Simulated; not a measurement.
# Ir3OGe, LDA: a self-consistent calculation at fixed positions

Program: an electronic-structure code (development build), plane waves with its own PAW datasets. The cell is a known structure type with other elements put in, at an estimated volume. It was generated, and needn't be a real material.

## Input

Lengths are in Å, energies in eV and positions fractional. Keys for the starting density, mixing and convergence are left out.

```yaml
crystal:
  lattice:
    - [4.11708028, 0.0, 0.0]
    - [0.0, 4.11708028, 0.0]
    - [0.0, 0.0, 4.11708028]
  atoms:
    - { symbol: Ir, position: [0.5, 0.5, 0.0] }
    - { symbol: Ir, position: [0.0, 0.5, 0.5] }
    - { symbol: Ir, position: [0.5, 0.0, 0.5] }
    - { symbol: O, position: [0.5, 0.5, 0.5] }
    - { symbol: Ge, position: [0.0, 0.0, 0.0] }
kpoints:
  mp_grid: { grid: [5, 5, 5], shift: [0.0, 0.0, 0.0] }
magnetization:
  spin_polarized: false
scf:
  occupations: { method: tetrahedron }
  lower_state_search: "off"
hamiltonian:
  pseudopotentials: { kind: paw }
  xc: lda
basis:
  ecutwfc: 420
```

## Result

- Free energy: -39754.2936 eV per cell, -7950.8587 eV per atom (its zero depends on the PAW datasets)
- Valence electrons: 71
- k-points at the start of the run: 10
- Spin: not polarised

Electrons near each atom are the smooth valence density's integral over a sphere (radii in Å: Ir 1.40, O 0.95, Ge 1.40). The spheres may overlap, only waves up to 11 Å⁻¹ are summed, and the values aren't ionic charges.

| Atom | Electrons |
|---|---|
| Ir 1 | 16.08 |
| Ir 2 | 16.08 |
| Ir 3 | 16.08 |
| O 4 | 5.87 |
| Ge 5 | 12.78 |

Long-wave Fourier components of the smooth valence density, as its integral over the cell times exp(-iG·r), in electrons:

| h k l | d, Å | Re | Im |
|---|---|---|---|
| 0 0 1 | 4.117 | -6.23 | 0.00 |
| 0 1 0 | 4.117 | -6.23 | 0.00 |
| 1 0 0 | 4.117 | -6.23 | 0.00 |
| 0 1 1 | 2.911 | 3.82 | 0.00 |
| 0 1 -1 | 2.911 | 3.82 | 0.00 |
| 1 0 1 | 2.911 | 3.82 | 0.00 |
| 1 0 -1 | 2.911 | 3.82 | 0.00 |
| 1 1 0 | 2.911 | 3.82 | 0.00 |
| 1 -1 0 | 2.911 | 3.82 | 0.00 |
| 1 1 1 | 2.377 | 27.3 | 0.00 |
| 1 1 -1 | 2.377 | 27.3 | 0.00 |
| 1 -1 1 | 2.377 | 27.3 | 0.00 |
| 1 -1 -1 | 2.377 | 27.3 | 0.00 |
| 0 0 2 | 2.058 | 28.5 | 0.00 |

This state isn't known to be the ground state.
